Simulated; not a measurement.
# La2Cu2Si2, a composed functional +U: a self-consistent calculation at fixed positions

Program: an electronic-structure code (development build), plane waves with its own PAW datasets. The cell is a slab in vacuum. It was generated, and needn't be a real material.

## Input

Lengths are in Å, energies in eV and positions fractional. Keys for the starting density, mixing and convergence are left out.

```yaml
crystal:
  lattice:
    - [8.2406, 0.0, 0.0]
    - [-0.109154, 4.290774, 0.0]
    - [0.0, 0.0, 19.59089663]
  atoms:
    - { symbol: La, position: [0.003022, 0.854839, 0.50939] }
    - { symbol: La, position: [0.483938, 0.727572, 0.5088147] }
    - { symbol: Cu, position: [0.238946, 0.208487, 0.43387499], spin: 1.0 }
    - { symbol: Cu, position: [0.758456, 0.282935, 0.56612501], spin: 1.0 }
    - { symbol: Si, position: [0.756812, 0.292591, 0.44861472] }
    - { symbol: Si, position: [0.194787, 0.29168, 0.56054603] }
kpoints:
  mp_grid: { grid: [3, 4, 1], shift: [0.5, 0.0, 0.0] }
magnetization:
  spin_polarized: true
scf:
  occupations: { method: fermi_dirac }
hamiltonian:
  pseudopotentials: { kind: paw }
  xc: { exchange: r2scan, correlation: pbesol }
  hubbard:
    projectors: all-electron-ortho-atomic
    sites: [{ species: Cu, l: d, u_eff: 2.49 }]
efield:
  axis: 3
  dipole_correction: true
basis:
  ecutwfc: 500
```

## Result

- Free energy: -27099.3946 eV per cell, -4516.5658 eV per atom (its zero depends on the PAW datasets)
- Energy extrapolated to zero smearing: -27099.3032 eV per cell
- Valence electrons: 68
- k-points at the start of the run: 7
- Spin: collinear, with every site's spin moment under 0.01 μB

Electrons near each atom are the smooth valence density's integral over a sphere (radii in Å: La 1.40, Cu 1.40, Si 1.40). The spheres may overlap, only waves up to 11 Å⁻¹ are summed, and the values aren't ionic charges.

| Atom | Electrons |
|---|---|
| La 1 | 8.28 |
| La 2 | 8.06 |
| Cu 3 | 18.28 |
| Cu 4 | 18.39 |
| Si 5 | 3.07 |
| Si 6 | 3.23 |

Long-wave Fourier components of the smooth valence density, as its integral over the cell times exp(-iG·r), in electrons:

| h k l | d, Å | Re | Im |
|---|---|---|---|
| 0 0 1 | 19.591 | -63.1 | 1.42 |
| 0 0 2 | 9.795 | 49.8 | -2.54 |
| 1 0 0 | 8.238 | 3.72 | -0.92 |
| 1 0 1 | 7.594 | -15.5 | 1.17 |
| 1 0 -1 | 7.594 | 8.79 | 0.51 |
| 0 0 3 | 6.530 | -31.4 | 3.20 |
| 1 0 2 | 6.305 | 24.5 | -1.17 |
| 1 0 -2 | 6.305 | -19.5 | -0.07 |
| 1 0 3 | 5.117 | -28.9 | 0.99 |
| 1 0 -3 | 5.117 | 26.5 | -0.23 |
| 0 0 4 | 4.898 | 12.0 | -3.41 |
| 0 1 0 | 4.291 | 2.75 | -25.4 |
| 1 0 4 | 4.210 | 28.3 | -0.73 |
| 1 0 -4 | 4.210 | -28.3 | 0.35 |

This state isn't known to be the ground state.
